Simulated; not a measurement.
# TeN2Be2, r2SCAN with spin-orbit coupling: a self-consistent calculation at fixed positions

Program: an electronic-structure code (development build), plane waves with its own PAW datasets. The cell is a known structure type with other elements put in, at an estimated volume. It was generated, and needn't be a real material.

## Input

Lengths are in Å, energies in eV and positions fractional. Keys for the starting density, mixing and convergence are left out.

```yaml
crystal:
  lattice:
    - [1.647539, 2.853616, 0.0]
    - [-1.647539, 2.853616, 0.0]
    - [0.0, 0.0, 5.67298]
  atoms:
    - { symbol: Te, position: [0.0, 0.0, 0.0] }
    - { symbol: "N", position: [0.33333, 0.33334, 0.2759] }
    - { symbol: "N", position: [0.66667, 0.66666, 0.7241] }
    - { symbol: Be, position: [0.33333, 0.33334, 0.622] }
    - { symbol: Be, position: [0.66667, 0.66666, 0.378] }
kpoints:
  mp_grid: { grid: [6, 6, 3], shift: [0.0, 0.0, 0.5] }
magnetization:
  noncollinear: true
  spin_orbit: true
scf:
  occupations: { method: fermi_dirac }
hamiltonian:
  pseudopotentials: { kind: paw_fr }
  xc: r2scan
basis:
  ecutwfc: 500
```

## Result

- Free energy: -7936.5219 eV per cell, -1587.3044 eV per atom (its zero depends on the PAW datasets)
- Energy extrapolated to zero smearing: -7936.4971 eV per cell
- Valence electrons: 30
- k-points at the start of the run: 17
- Spin: spinor wavefunctions, with every site's spin moment under 0.01 μB

Electrons near each atom are the smooth valence density's integral over a sphere (radii in Å: Te 1.40, N 1.02, Be 1.31). The spheres may overlap, only waves up to 11 Å⁻¹ are summed, and the values aren't ionic charges.

| Atom | Electrons |
|---|---|
| Te 1 | 14.05 |
| N 2 | 4.84 |
| N 3 | 4.84 |
| Be 4 | 2.24 |
| Be 5 | 2.24 |

Long-wave Fourier components of the smooth valence density, as its integral over the cell times exp(-iG·r), in electrons:

| h k l | d, Å | Re | Im |
|---|---|---|---|
| 0 0 1 | 5.673 | 9.93 | 0.00 |
| 0 1 0 | 2.854 | 5.13 | 0.00 |
| 1 0 0 | 2.854 | 5.13 | 0.00 |
| 1 1 0 | 2.854 | 5.13 | 0.00 |
| 0 0 2 | 2.837 | 2.85 | 0.00 |
| 0 1 1 | 2.549 | 3.96 | 0.00 |
| 0 1 -1 | 2.549 | 13.4 | 0.00 |
| 1 0 1 | 2.549 | 3.96 | 0.00 |
| 1 0 -1 | 2.549 | 13.4 | 0.00 |
| 1 1 1 | 2.549 | 13.4 | 0.00 |
| 1 1 -1 | 2.549 | 3.96 | 0.00 |
| 0 1 2 | 2.012 | 9.08 | 0.00 |
| 0 1 -2 | 2.012 | 6.98 | 0.00 |
| 1 0 2 | 2.012 | 9.08 | 0.00 |

This state isn't known to be the ground state.
